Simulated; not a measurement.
# Nd2Ga2, PBE: a self-consistent calculation at fixed positions

Program: an electronic-structure code (development build), plane waves with its own PAW datasets. The cell is strained, with displaced atoms. It was generated, and needn't be a real material.

## Input

Lengths are in Å, energies in eV and positions fractional. Keys for the starting density, mixing and convergence are left out.

```yaml
crystal:
  lattice:
    - [4.328103, 0.025989, -0.012858]
    - [2.126451, -6.109868, -0.083111]
    - [0.012928, -0.053288, -4.249914]
  atoms:
    - { symbol: Nd, position: [0.384005, 0.280825, 0.797079] }
    - { symbol: Nd, position: [0.655096, 0.727666, 0.235874] }
    - { symbol: Ga, position: [0.097791, 0.858646, 0.789552] }
    - { symbol: Ga, position: [0.923331, 0.105009, 0.242658] }
kpoints:
  mp_grid: { grid: [5, 3, 4], shift: [0.0, 0.5, 0.0] }
magnetization:
  spin_polarized: false
scf:
  occupations: { method: fermi_dirac }
  lower_state_search: "off"
hamiltonian:
  pseudopotentials: { kind: paw }
  xc: pbe
basis:
  ecutwfc: 420
```

## Result

- Free energy: -22226.3633 eV per cell, -5556.5908 eV per atom (its zero depends on the PAW datasets)
- Energy extrapolated to zero smearing: -22225.7179 eV per cell
- Valence electrons: 54
- k-points at the start of the run: 31
- Spin: not polarised

Electrons near each atom are the smooth valence density's integral over a sphere (radii in Å: Nd 1.40, Ga 1.40). The spheres may overlap, only waves up to 11 Å⁻¹ are summed, and the values aren't ionic charges.

| Atom | Electrons |
|---|---|
| Nd 1 | 11.47 |
| Nd 2 | 11.49 |
| Ga 3 | 12.13 |
| Ga 4 | 12.13 |

Long-wave Fourier components of the smooth valence density, as the integral over the cell of the density times exp(-iG·r), in electrons:

| h k l | d, Å | Re | Im |
|---|---|---|---|
| 0 1 0 | 6.121 | 13.1 | 2.04 |
| 0 0 1 | 4.249 | 6.67 | -0.70 |
| 1 0 0 | 4.096 | 6.19 | 0.28 |
| 1 1 0 | 4.065 | 9.30 | 2.68 |
| 0 1 1 | 3.532 | 2.82 | -2.06 |
| 0 1 -1 | 3.450 | 0.10 | 2.19 |
| 0 2 0 | 3.061 | -12.4 | 0.77 |
| 1 -1 0 | 2.987 | 15.3 | -1.84 |
| 1 1 1 | 2.958 | -12.3 | 2.89 |
| 1 0 -1 | 2.953 | -18.1 | -0.02 |
| 1 2 0 | 2.951 | 20.4 | -0.35 |
| 1 0 1 | 2.945 | 19.0 | -3.69 |
| 1 1 -1 | 2.917 | 14.5 | 0.64 |
| 0 2 1 | 2.514 | -21.0 | -1.23 |

This state isn't known to be the ground state. Spin polarisation was switched off, and a magnetic state may lie much lower.
